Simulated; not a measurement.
# In4Sr2Ga4, PBE with spin-orbit coupling: a self-consistent calculation at fixed positions

Program: an electronic-structure code (development build), plane waves with its own PAW datasets. The cell is a known structure type with other elements put in, then strained and with its atoms displaced. It was generated, and needn't be a real material.

## Input

Lengths are in Å, energies in eV and positions fractional. Keys for the starting density, mixing and convergence are left out.

```yaml
crystal:
  lattice:
    - [2.107656, 3.655695, -0.017518]
    - [-2.089016, 3.644934, -0.009126]
    - [-0.035993, -0.065982, 18.148513]
  atoms:
    - { symbol: In, position: [0.325473, 0.330402, 0.189331] }
    - { symbol: In, position: [0.618553, 0.743926, 0.669942] }
    - { symbol: In, position: [0.323845, 0.348034, 0.338679] }
    - { symbol: In, position: [0.624465, 0.666199, 0.83213] }
    - { symbol: Sr, position: [0.997757, 0.951534, 0.999929] }
    - { symbol: Sr, position: [0.966484, 0.035177, 0.498149] }
    - { symbol: Ga, position: [0.314578, 0.335544, 0.613979] }
    - { symbol: Ga, position: [0.616884, 0.693815, 0.107051] }
    - { symbol: Ga, position: [0.37021, 0.314309, 0.889012] }
    - { symbol: Ga, position: [0.656009, 0.600782, 0.380053] }
kpoints:
  mp_grid: { grid: [5, 5, 1], shift: [0.0, 0.0, 0.0] }
magnetization:
  noncollinear: true
  spin_orbit: true
scf:
  occupations: { method: fermi_dirac }
hamiltonian:
  pseudopotentials: { kind: paw_fr }
  xc: pbe
basis:
  ecutwfc: 420
```

## Result

- Free energy: -44619.9045 eV per cell, -4461.9904 eV per atom (its zero depends on the PAW datasets)
- Energy extrapolated to zero smearing: -44619.8051 eV per cell
- Valence electrons: 124
- k-points at the start of the run: 13
- Spin: spinor wavefunctions, with every site's spin moment under 0.01 μB

Electrons near each atom are the smooth valence density's integral over a sphere (radii in Å: In 1.40, Sr 1.40, Ga 1.40). The spheres may overlap, only waves up to 11 Å⁻¹ are summed, and the values aren't ionic charges.

| Atom | Electrons |
|---|---|
| In 1 | 11.42 |
| In 2 | 11.54 |
| In 3 | 11.73 |
| In 4 | 11.54 |
| Sr 5 | 8.10 |
| Sr 6 | 8.06 |
| Ga 7 | 12.14 |
| Ga 8 | 11.95 |
| Ga 9 | 12.13 |
| Ga 10 | 12.28 |

Long-wave Fourier components of the smooth valence density, as its integral over the cell times exp(-iG·r), in electrons:

| h k l | d, Å | Re | Im |
|---|---|---|---|
| 0 0 1 | 18.148 | -1.02 | -0.61 |
| 0 0 2 | 9.074 | -1.47 | 3.11 |
| 0 0 3 | 6.049 | 3.93 | 2.66 |
| 0 0 4 | 4.537 | -42.4 | 0.03 |
| 1 1 0 | 3.650 | -19.9 | -0.40 |
| 1 0 0 | 3.646 | -33.3 | -3.75 |
| 0 1 0 | 3.630 | -23.7 | -0.56 |
| 0 0 5 | 3.630 | 2.79 | -3.27 |
| 1 1 -1 | 3.584 | -2.08 | 3.15 |
| 1 0 -1 | 3.580 | 0.50 | 3.48 |
| 1 1 1 | 3.574 | 3.05 | -2.34 |
| 1 0 1 | 3.570 | -7.02 | -1.73 |
| 0 1 -1 | 3.560 | 8.79 | 0.00 |
| 0 1 1 | 3.560 | -2.83 | 11.5 |

This state isn't known to be the ground state.
